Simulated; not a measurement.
# Rh2Zr4, PBE: a self-consistent calculation at fixed positions

Program: an electronic-structure code (development build), plane waves with its own PAW datasets. The cell is strained, with displaced atoms. It was generated, and needn't be a real material.

## Input

Lengths are in Å, energies in eV and positions fractional. Keys for the starting density, mixing and convergence are left out.

```yaml
crystal:
  lattice:
    - [-3.073512, 3.211998, 2.916484]
    - [3.021334, -3.231113, 2.878166]
    - [3.061956, 3.219558, -2.938638]
  atoms:
    - { symbol: Rh, position: [0.252335, 0.276559, 0.004449] }
    - { symbol: Rh, position: [0.733566, 0.774439, 0.0071] }
    - { symbol: Zr, position: [0.679067, 0.180345, 0.851681] }
    - { symbol: Zr, position: [0.177929, 0.329128, 0.498098] }
    - { symbol: Zr, position: [0.36446, 0.870977, 0.191368] }
    - { symbol: Zr, position: [0.849909, 0.6964, 0.538151] }
kpoints:
  mp_grid: { grid: [4, 4, 4], shift: [0.0, 0.5, 0.0] }
magnetization:
  spin_polarized: false
scf:
  occupations: { method: fermi_dirac }
  lower_state_search: "off"
hamiltonian:
  pseudopotentials: { kind: paw }
  xc: pbe
basis:
  ecutwfc: 420
```

## Result

- Free energy: -29543.9505 eV per cell, -4923.9918 eV per atom (its zero depends on the PAW datasets)
- Energy extrapolated to zero smearing: -29543.8399 eV per cell
- Valence electrons: 82
- k-points at the start of the run: 32
- Spin: not polarised

Electrons near each atom are the smooth valence density's integral over a sphere (radii in Å: Rh 1.40, Zr 1.40). The spheres may overlap, only waves up to 11 Å⁻¹ are summed, and the values aren't ionic charges.

| Atom | Electrons |
|---|---|
| Rh 1 | 16.62 |
| Rh 2 | 16.65 |
| Zr 3 | 10.20 |
| Zr 4 | 10.22 |
| Zr 5 | 10.21 |
| Zr 6 | 10.17 |

Long-wave Fourier components of the smooth valence density, as its integral over the cell times exp(-iG·r), in electrons:

| h k l | d, Å | Re | Im |
|---|---|---|---|
| 1 -1 0 | 4.428 | 19.5 | 5.07 |
| 0 0 1 | 4.411 | 18.6 | -0.17 |
| 0 1 -1 | 4.319 | 0.68 | 0.53 |
| 1 0 0 | 4.290 | -2.14 | 0.42 |
| 1 0 -1 | 4.236 | -0.74 | -0.34 |
| 0 1 0 | 4.156 | 2.32 | -0.92 |
| 1 -1 1 | 3.216 | 10.0 | 5.25 |
| 1 -1 -1 | 3.041 | 7.38 | 3.41 |
| 1 1 -1 | 2.897 | 1.71 | -0.79 |
| 0 1 -2 | 2.564 | -15.9 | -1.89 |
| 2 -1 0 | 2.558 | 12.6 | -1.97 |
| 1 -2 1 | 2.553 | 14.4 | 0.06 |
| 1 0 1 | 2.534 | -15.7 | 3.69 |
| 2 -1 -1 | 2.501 | -15.6 | -0.88 |

This state isn't known to be the ground state.
